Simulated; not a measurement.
# Pd4Pb2Nd4, PBE: a self-consistent calculation at fixed positions

Program: an electronic-structure code (development build), plane waves with its own PAW datasets. The cell is a known structure type with other elements put in, then strained and with its atoms displaced. It was generated, and needn't be a real material.

## Input

Lengths are in Å, energies in eV and positions fractional. Keys for the starting density, mixing and convergence are left out.

```yaml
crystal:
  lattice:
    - [7.972622, 0.00035, -0.000692]
    - [0.00035, 7.97132, -4.6e-05]
    - [-0.000342, -2.3e-05, 3.94381]
  atoms:
    - { symbol: Pd, position: [0.378653, 0.903068, 0.019601] }
    - { symbol: Pd, position: [0.135527, 0.347958, 0.003748] }
    - { symbol: Pd, position: [0.619565, 0.12857, 0.070933] }
    - { symbol: Pd, position: [0.85667, 0.644762, 0.021369] }
    - { symbol: Pb, position: [0.00564, 0.002286, 0.002447] }
    - { symbol: Pb, position: [0.501463, 0.492464, 0.026228] }
    - { symbol: Nd, position: [0.196026, 0.682181, 0.465388] }
    - { symbol: Nd, position: [0.295795, 0.181647, 0.522155] }
    - { symbol: Nd, position: [0.8145, 0.323661, 0.466671] }
    - { symbol: Nd, position: [0.659031, 0.815691, 0.496956] }
kpoints:
  mp_grid: { grid: [3, 3, 5], shift: [0.0, 0.0, 0.0] }
magnetization:
  spin_polarized: false
scf:
  occupations: { method: fermi_dirac }
  lower_state_search: "off"
hamiltonian:
  pseudopotentials: { kind: paw }
  xc: pbe
basis:
  ecutwfc: 420
```

## Result

- Free energy: -81028.6691 eV per cell, -8102.8669 eV per atom (its zero depends on the PAW datasets)
- Energy extrapolated to zero smearing: -81027.4403 eV per cell
- Valence electrons: 156
- k-points at the start of the run: 23
- Spin: not polarised

Electrons near each atom are the smooth valence density's integral over a sphere (radii in Å: Pd 1.40, Pb 1.40, Nd 1.40). The spheres may overlap, only waves up to 11 Å⁻¹ are summed, and the values aren't ionic charges.

| Atom | Electrons |
|---|---|
| Pd 1 | 17.35 |
| Pd 2 | 17.35 |
| Pd 3 | 17.32 |
| Pd 4 | 17.24 |
| Pb 5 | 12.07 |
| Pb 6 | 12.08 |
| Nd 7 | 11.49 |
| Nd 8 | 11.63 |
| Nd 9 | 11.53 |
| Nd 10 | 11.55 |

Long-wave Fourier components of the smooth valence density, as its integral over the cell times exp(-iG·r), in electrons:

| h k l | d, Å | Re | Im |
|---|---|---|---|
| 1 0 0 | 7.973 | -4.17 | -1.68 |
| 0 1 0 | 7.971 | 4.90 | -3.51 |
| 1 1 0 | 5.637 | -18.6 | -5.38 |
| 1 -1 0 | 5.637 | -8.51 | -1.97 |
| 2 0 0 | 3.986 | -8.16 | -3.42 |
| 0 2 0 | 3.986 | -7.47 | -0.41 |
| 0 0 1 | 3.944 | 38.8 | -14.3 |
| 2 1 0 | 3.566 | -12.8 | -0.17 |
| 2 -1 0 | 3.565 | 22.5 | -1.25 |
| 1 2 0 | 3.565 | 7.78 | -3.12 |
| 1 -2 0 | 3.565 | -21.7 | -0.93 |
| 1 0 -1 | 3.535 | -5.35 | -3.66 |
| 0 1 -1 | 3.535 | 4.48 | -1.44 |
| 0 1 1 | 3.535 | 2.72 | -3.15 |

This state isn't known to be the ground state.
